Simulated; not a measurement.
# S4Ga2Mn, LDA with spin-orbit coupling: a self-consistent calculation at fixed positions

Program: an electronic-structure code (development build), plane waves with its own PAW datasets. The cell is a crystal's, with a point defect. It was generated, and needn't be a real material.

## Input

Lengths are in Å, energies in eV and positions fractional. Keys for the starting density, mixing and convergence are left out.

```yaml
crystal:
  lattice:
    - [0.011954, 5.271433, 0.021044]
    - [5.229525, 0.011954, 0.086365]
    - [2.538879, 2.621747, -4.869503]
  atoms:
    - { symbol: S, position: [0.397839, 0.367967, 0.752289] }
    - { symbol: Ga, position: [0.633647, 0.157131, 0.245386] }
    - { symbol: S, position: [0.852884, 0.872545, 0.771846] }
    - { symbol: S, position: [0.125303, 0.6229, 0.23046] }
    - { symbol: Mn, position: [0.245761, 0.746807, 0.502162], spin: 4.5, spin_axis: [0.83161, -0.23486, 0.50326] }
    - { symbol: Ga, position: [0.763278, 0.259375, 0.486307] }
    - { symbol: S, position: [0.988103, 0.989967, 0.992345] }
kpoints:
  mp_grid: { grid: [4, 4, 4], shift: [0.5, 0.5, 0.0] }
magnetization:
  noncollinear: true
  spin_orbit: true
scf:
  occupations: { method: fermi_dirac, width: 0.0112 }
hamiltonian:
  pseudopotentials: { kind: paw_fr }
  xc: lda
basis:
  ecutwfc: 420
```

## Result

- Free energy: -14731.6317 eV per cell, -2104.5188 eV per atom (its zero depends on the PAW datasets)
- Energy extrapolated to zero smearing: -14731.6313 eV per cell
- Valence electrons: 65
- k-points at the start of the run: 64
- Spin: spinor wavefunctions
- Total spin moment of the cell: about (-0.7, 0.1, 3.1) μB

Electrons near each atom are the smooth valence density's integral over a sphere (radii in Å: S 1.32, Ga 1.40, Mn 1.40). The spheres may overlap, only waves up to 11 Å⁻¹ are summed, and the values aren't ionic charges. The spin moments are the program's own, under a smooth weight round each atom that overlaps its neighbours', so an atom can show some of a neighbour's spin and they needn't add up to the total.

| Atom | Electrons | Spin moment (x, y, z), μB |
|---|---|---|
| S 1 | 5.39 | 0.00, 0.00, 0.00 |
| Ga 2 | 12.37 | 0.01, 0.00, -0.05 |
| S 3 | 5.52 | -0.01, 0.00, 0.03 |
| S 4 | 5.46 | 0.00, 0.00, -0.02 |
| Mn 5 | 14.49 | -0.71, 0.05, 3.01 |
| Ga 6 | 12.82 | 0.00, 0.00, 0.00 |
| S 7 | 5.57 | 0.02, 0.00, -0.07 |

Long-wave Fourier components of the smooth valence density, as its integral over the cell times exp(-iG·r), in electrons:

| h k l | d, Å | Re | Im |
|---|---|---|---|
| 0 0 1 | 4.921 | -18.1 | -7.36 |
| 0 1 0 | 4.681 | 6.26 | -4.27 |
| 1 0 0 | 4.662 | 0.06 | 4.44 |
| 1 0 1 | 4.631 | 8.76 | 5.93 |
| 0 1 1 | 4.554 | -2.07 | -3.83 |
| 1 1 1 | 3.720 | -12.0 | -0.62 |
| 1 -1 0 | 3.704 | -24.8 | -1.39 |
| 1 1 0 | 3.010 | 23.9 | 16.1 |
| 1 -1 1 | 2.985 | 20.6 | 17.4 |
| 1 -1 -1 | 2.934 | 22.5 | -17.1 |
| 1 1 2 | 2.927 | 19.7 | -15.0 |
| 0 1 -1 | 2.821 | 9.59 | 2.19 |
| 1 0 -1 | 2.795 | -4.03 | -2.17 |
| 1 0 2 | 2.776 | 5.52 | -5.98 |

This state isn't known to be the ground state.
